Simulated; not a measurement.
# Li2HfTeO6, PBE: a self-consistent calculation at fixed positions

Program: an electronic-structure code (development build), plane waves with its own PAW datasets. The cell is a known structure type with other elements put in, at an estimated volume. It was generated, and needn't be a real material.

## Input

Lengths are in Å, energies in eV and positions fractional. Keys for the starting density, mixing and convergence are left out.

```yaml
crystal:
  lattice:
    - [5.205005, 0.0, 0.0]
    - [-2.602503, 4.507673, 0.0]
    - [-2.602503, 1.502558, 4.645125]
  atoms:
    - { symbol: Li, position: [0.29, 0.71, 0.87] }
    - { symbol: Li, position: [0.76, 0.24, 0.28] }
    - { symbol: Hf, position: [0.993, 0.007, 0.979] }
    - { symbol: Te, position: [0.5, 0.5, 0.5] }
    - { symbol: O, position: [0.126, 0.278, 0.231] }
    - { symbol: O, position: [0.722, 0.617, 0.231] }
    - { symbol: O, position: [0.383, 0.874, 0.231] }
    - { symbol: O, position: [0.228, 0.386, 0.728] }
    - { symbol: O, position: [0.614, 0.114, 0.728] }
    - { symbol: O, position: [0.886, 0.772, 0.728] }
kpoints:
  mp_grid: { grid: [4, 4, 4], shift: [0.0, 0.0, 0.5] }
magnetization:
  spin_polarized: false
scf:
  occupations: { method: cold, width: 0.0583 }
  lower_state_search: "off"
hamiltonian:
  pseudopotentials: { kind: paw }
  xc: pbe
basis:
  ecutwfc: 420
```

## Result

- Free energy: -26520.8502 eV per cell, -2652.0850 eV per atom (its zero depends on the PAW datasets)
- Energy extrapolated to zero smearing: -26520.8502 eV per cell
- Valence electrons: 84
- k-points at the start of the run: 12
- Spin: not polarised

Electrons near each atom are the smooth valence density's integral over a sphere (radii in Å: Li 1.40, Hf 1.40, Te 1.40, O 0.95). The spheres may overlap, only waves up to 11 Å⁻¹ are summed, and the values aren't ionic charges.

| Atom | Electrons |
|---|---|
| Li 1 | 3.39 |
| Li 2 | 3.42 |
| Hf 3 | 24.66 |
| Te 4 | 14.65 |
| O 5 | 5.76 |
| O 6 | 5.76 |
| O 7 | 5.76 |
| O 8 | 5.76 |
| O 9 | 5.76 |
| O 10 | 5.76 |

Long-wave Fourier components of the smooth valence density, as its integral over the cell times exp(-iG·r), in electrons:

| h k l | d, Å | Re | Im |
|---|---|---|---|
| 0 0 1 | 4.645 | 9.91 | 2.09 |
| 1 0 0 | 4.289 | 8.33 | 0.54 |
| 1 -1 -1 | 4.289 | 8.33 | -0.54 |
| 0 1 0 | 4.289 | 8.33 | -0.54 |
| 0 1 1 | 3.785 | 29.7 | 5.25 |
| 1 0 -1 | 3.785 | 29.7 | -5.25 |
| 1 -1 0 | 3.785 | 29.7 | 5.25 |
| 1 0 1 | 2.756 | 24.0 | 2.00 |
| 1 -1 -2 | 2.756 | 24.0 | -2.00 |
| 0 1 -1 | 2.756 | 24.0 | -2.00 |
| 2 -1 -1 | 2.603 | 15.7 | -0.30 |
| 1 1 0 | 2.603 | 15.7 | 0.30 |
| 1 -2 -1 | 2.603 | 15.7 | 0.30 |
| 0 1 2 | 2.370 | 6.09 | 4.06 |

This state isn't known to be the ground state.
